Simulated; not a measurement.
# Ag2Ru, PBE: a self-consistent calculation at fixed positions

Program: an electronic-structure code (development build), plane waves with its own PAW datasets. The cell is a known structure type with other elements put in, then strained and with its atoms displaced. It was generated, and needn't be a real material.

## Input

Lengths are in Å, energies in eV and positions fractional. Keys for the starting density, mixing and convergence are left out.

```yaml
crystal:
  lattice:
    - [0.015983, 3.367905, -0.020845]
    - [3.264582, 0.015983, -0.045521]
    - [1.720278, 1.728575, -5.538784]
  atoms:
    - { symbol: Ag, position: [0.303006, 0.358649, 0.314601] }
    - { symbol: Ag, position: [0.644441, 0.585803, 0.70915] }
    - { symbol: Ru, position: [0.97489, 0.004596, 0.989246] }
kpoints:
  mp_grid: { grid: [6, 6, 3], shift: [0.5, 0.5, 0.5] }
magnetization:
  spin_polarized: false
scf:
  occupations: { method: fermi_dirac }
  lower_state_search: "off"
hamiltonian:
  pseudopotentials: { kind: paw }
  xc: pbe
basis:
  ecutwfc: 420
```

## Result

- Free energy: -21057.0955 eV per cell, -7019.0318 eV per atom (its zero depends on the PAW datasets)
- Energy extrapolated to zero smearing: -21057.0082 eV per cell
- Valence electrons: 54
- k-points at the start of the run: 54
- Spin: not polarised

Electrons near each atom are the smooth valence density's integral over a sphere (radii in Å: Ag 1.40, Ru 1.40). The spheres may overlap, only waves up to 11 Å⁻¹ are summed, and the values aren't ionic charges.

| Atom | Electrons |
|---|---|
| Ag 1 | 17.92 |
| Ag 2 | 18.02 |
| Ru 3 | 14.72 |

Long-wave Fourier components of the smooth valence density, as its integral over the cell times exp(-iG·r), in electrons:

| h k l | d, Å | Re | Im |
|---|---|---|---|
| 0 0 1 | 5.504 | 2.79 | 1.72 |
| 1 0 1 | 3.232 | -7.88 | 0.69 |
| 1 0 0 | 3.209 | -2.39 | -0.48 |
| 0 1 1 | 3.153 | 0.34 | -0.57 |
| 0 1 0 | 3.105 | -9.35 | -3.71 |
| 0 0 2 | 2.752 | -9.72 | 3.98 |
| 1 0 2 | 2.497 | 27.3 | 2.61 |
| 0 1 2 | 2.474 | 29.1 | 1.37 |
| 1 0 -1 | 2.466 | 28.2 | 5.68 |
| 0 1 -1 | 2.405 | 24.9 | 3.69 |
| 1 1 1 | 2.355 | 26.7 | 6.73 |
| 1 -1 0 | 2.333 | 26.0 | 1.18 |
| 1 1 2 | 2.188 | -1.52 | 0.20 |
| 1 -1 -1 | 2.157 | -5.24 | 0.03 |

This state isn't known to be the ground state.
